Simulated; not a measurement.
# O4Pb2Zn4, a composed functional: a self-consistent calculation at fixed positions

Program: an electronic-structure code (development build), plane waves with its own PAW datasets. The cell is a known structure type with other elements put in, then strained and with its atoms displaced. It was generated, and needn't be a real material.

## Input

Lengths are in Å, energies in eV and positions fractional. Keys for the starting density, mixing and convergence are left out.

```yaml
crystal:
  lattice:
    - [2.747918, 4.224801, 3.117846]
    - [5.843508, 0.108112, -0.104934]
    - [-2.593083, 4.175902, -3.187054]
  atoms:
    - { symbol: O, position: [0.57782, 0.911831, 0.762371] }
    - { symbol: O, position: [0.240903, 0.637269, 0.110077] }
    - { symbol: O, position: [0.348453, 0.171475, 0.259415] }
    - { symbol: O, position: [0.767033, 0.324907, 0.874176] }
    - { symbol: Pb, position: [0.349976, 0.764285, 0.921257] }
    - { symbol: Pb, position: [0.639879, 0.25516, 0.145883] }
    - { symbol: Zn, position: [0.488624, 0.982537, 0.499536] }
    - { symbol: Zn, position: [0.020967, 0.485243, 0.983543] }
    - { symbol: Zn, position: [0.015107, 0.515921, 0.484912] }
    - { symbol: Zn, position: [0.019401, 0.973137, 0.518535] }
kpoints:
  mp_grid: { grid: [2, 3, 2], shift: [0, 0, 0] }
magnetization:
  spin_polarized: false
scf:
  occupations: { method: methfessel_paxton, width: 0.0252 }
hamiltonian:
  pseudopotentials: { kind: paw }
  xc:
    exchange: pbe
    correlation: pbe
    exx: { coeff: 0.488, omega: 0.114 }
basis:
  ecutwfc: 420
```

## Result

The hybrid ran on the mesh above. Its free energy and density were then corrected to a 4×4×4 mesh, by adding the change that a PBE run showed between the two meshes.

- Free energy: -39362.5958 eV per cell, -3936.2596 eV per atom (its zero depends on the PAW datasets)
- Valence electrons: 100
- k-points at the start of the run: 8
- Spin: not polarised

Electrons near each atom are the smooth valence density's integral over a sphere (radii in Å: O 0.95, Pb 1.40, Zn 1.40). The spheres may overlap, only waves up to 11 Å⁻¹ are summed, and the values aren't ionic charges.

| Atom | Electrons |
|---|---|
| O 1 | 5.73 |
| O 2 | 5.92 |
| O 3 | 5.76 |
| O 4 | 5.77 |
| Pb 5 | 12.37 |
| Pb 6 | 12.11 |
| Zn 7 | 11.61 |
| Zn 8 | 11.30 |
| Zn 9 | 11.30 |
| Zn 10 | 11.15 |

Long-wave Fourier components of the smooth valence density, as its integral over the cell times exp(-iG·r), in electrons:

| h k l | d, Å | Re | Im |
|---|---|---|---|
| 0 0 1 | 5.128 | 3.55 | -1.66 |
| 1 0 0 | 5.052 | 0.18 | -6.63 |
| 1 1 0 | 4.861 | -6.12 | 1.65 |
| 0 1 -1 | 4.703 | -8.69 | -6.07 |
| 0 1 0 | 4.524 | 1.72 | 0.26 |
| 1 0 1 | 4.198 | -12.2 | 1.30 |
| 1 1 -1 | 4.112 | 3.46 | -0.53 |
| 1 0 -1 | 3.200 | -2.81 | -2.14 |
| 1 1 1 | 3.138 | 25.3 | -1.68 |
| 1 -1 1 | 3.020 | -25.7 | 3.18 |
| 2 1 0 | 2.960 | -0.97 | 7.18 |
| 0 1 -2 | 2.916 | -0.58 | 13.1 |
| 1 2 -1 | 2.907 | 0.23 | 4.39 |
| 0 1 1 | 2.789 | -29.1 | 1.61 |

This state isn't known to be the ground state.
